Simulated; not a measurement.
# Hg2F4, PBE: a self-consistent calculation at fixed positions

Program: an electronic-structure code (development build), plane waves with its own PAW datasets. The cell is strained, with displaced atoms. It was generated, and needn't be a real material.

## Input

Lengths are in Å, energies in eV and positions fractional. Keys for the starting density, mixing and convergence are left out.

```yaml
crystal:
  lattice:
    - [-2.757594, -0.001084, 2.762448]
    - [2.764505, -0.012122, 2.769359]
    - [-0.011038, 5.515813, -0.013206]
  atoms:
    - { symbol: Hg, position: [0.022159, 0.961867, 0.983626] }
    - { symbol: Hg, position: [0.479608, 0.507627, 0.534752] }
    - { symbol: F, position: [0.010252, 0.52758, 0.278469] }
    - { symbol: F, position: [0.54929, 0.964172, 0.754821] }
    - { symbol: F, position: [0.991407, 0.520379, 0.751978] }
    - { symbol: F, position: [0.458797, 0.006121, 0.228923] }
kpoints:
  mp_grid: { grid: [5, 5, 3], shift: [0.0, 0.0, 0.5] }
magnetization:
  spin_polarized: false
scf:
  occupations: { method: fermi_dirac }
  lower_state_search: "off"
hamiltonian:
  pseudopotentials: { kind: paw }
  xc: pbe
basis:
  ecutwfc: 420
```

## Result

- Free energy: -30856.7934 eV per cell, -5142.7989 eV per atom (its zero depends on the PAW datasets)
- Energy extrapolated to zero smearing: -30856.7930 eV per cell
- Valence electrons: 68
- k-points at the start of the run: 38
- Spin: not polarised

Electrons near each atom are the smooth valence density's integral over a sphere (radii in Å: Hg 1.40, F 0.96). The spheres may overlap, only waves up to 11 Å⁻¹ are summed, and the values aren't ionic charges.

| Atom | Electrons |
|---|---|
| Hg 1 | 18.43 |
| Hg 2 | 18.37 |
| F 3 | 6.64 |
| F 4 | 6.70 |
| F 5 | 6.71 |
| F 6 | 6.65 |

Long-wave Fourier components of the smooth valence density, as its integral over the cell times exp(-iG·r), in electrons:

| h k l | d, Å | Re | Im |
|---|---|---|---|
| 0 0 1 | 5.516 | 0.29 | 5.47 |
| 0 1 0 | 3.913 | -0.42 | 7.15 |
| 1 0 0 | 3.903 | 0.46 | -3.72 |
| 0 1 -1 | 3.201 | 29.0 | 4.05 |
| 1 0 -1 | 3.187 | 27.0 | 1.11 |
| 1 0 1 | 3.185 | 20.5 | -1.60 |
| 0 1 1 | 3.182 | 25.5 | 0.57 |
| 1 1 0 | 2.766 | 2.61 | 3.01 |
| 1 -1 0 | 2.761 | 2.44 | -2.65 |
| 0 0 2 | 2.758 | 1.54 | -1.63 |
| 1 1 -1 | 2.477 | 1.15 | -3.13 |
| 1 -1 1 | 2.473 | -3.83 | -2.00 |
| 1 1 1 | 2.468 | -0.79 | 2.88 |
| 1 -1 -1 | 2.465 | 3.15 | -9.22 |

This state isn't known to be the ground state.
